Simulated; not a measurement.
# P2Fe2Pr, a composed functional: a self-consistent calculation at fixed positions

Program: an electronic-structure code (development build), plane waves with its own PAW datasets. The cell is a known structure type with other elements put in, then strained and with its atoms displaced. It was generated, and needn't be a real material.

## Input

Lengths are in Å, energies in eV and positions fractional. Keys for the starting density, mixing and convergence are left out.

```yaml
crystal:
  lattice:
    - [0.001255, 4.020307, 0.052701]
    - [4.072785, 0.001255, -0.074063]
    - [2.132937, 1.942529, -5.156321]
  atoms:
    - { symbol: P, position: [0.351369, 0.359569, 0.276175] }
    - { symbol: P, position: [0.632617, 0.634448, 0.735249] }
    - { symbol: Fe, position: [0.741775, 0.239452, 0.50946] }
    - { symbol: Fe, position: [0.253002, 0.759537, 0.506548] }
    - { symbol: Pr, position: [0.006258, 0.992357, 0.992658] }
kpoints:
  mp_grid: { grid: [5, 5, 4], shift: [0.5, 0.0, 0.5] }
magnetization:
  spin_polarized: false
scf:
  occupations: { method: fermi_dirac }
  lower_state_search: "off"
hamiltonian:
  pseudopotentials: { kind: paw }
  xc:
    exchange: { pbe: { weight: 1.0, kappa: 0.72, mu: 0.2781 } }
    correlation: { pbe: { weight: 1.0, beta: 0.0398 } }
basis:
  ecutwfc: 420
```

## Result

- Free energy: -17558.0288 eV per cell, -3511.6058 eV per atom (its zero depends on the PAW datasets)
- Energy extrapolated to zero smearing: -17557.7984 eV per cell
- Valence electrons: 55
- k-points at the start of the run: 50
- Spin: not polarised

Electrons near each atom are the smooth valence density's integral over a sphere (radii in Å: P 1.39, Fe 1.40, Pr 1.40). The spheres may overlap, only waves up to 11 Å⁻¹ are summed, and the values aren't ionic charges.

| Atom | Electrons |
|---|---|
| P 1 | 4.79 |
| P 2 | 4.83 |
| Fe 3 | 15.96 |
| Fe 4 | 15.97 |
| Pr 5 | 10.41 |

Long-wave Fourier components of the smooth valence density, as its integral over the cell times exp(-iG·r), in electrons:

| h k l | d, Å | Re | Im |
|---|---|---|---|
| 0 0 1 | 5.142 | -19.8 | 1.90 |
| 0 1 1 | 3.834 | 2.45 | 0.85 |
| 1 0 0 | 3.777 | 3.13 | -0.48 |
| 0 1 0 | 3.738 | 5.55 | 0.30 |
| 1 0 1 | 3.710 | 4.39 | -0.03 |
| 1 1 1 | 2.862 | -13.9 | 1.09 |
| 1 -1 0 | 2.858 | -14.0 | -0.65 |
| 0 1 2 | 2.671 | 7.82 | 0.45 |
| 1 0 -1 | 2.643 | 7.73 | -0.14 |
| 0 1 -1 | 2.576 | 4.86 | 0.04 |
| 1 0 2 | 2.575 | 5.94 | 0.23 |
| 0 0 2 | 2.571 | 22.5 | -1.51 |
| 1 -1 -1 | 2.547 | 24.5 | 0.72 |
| 1 1 2 | 2.508 | 24.2 | -1.25 |

This state isn't known to be the ground state.
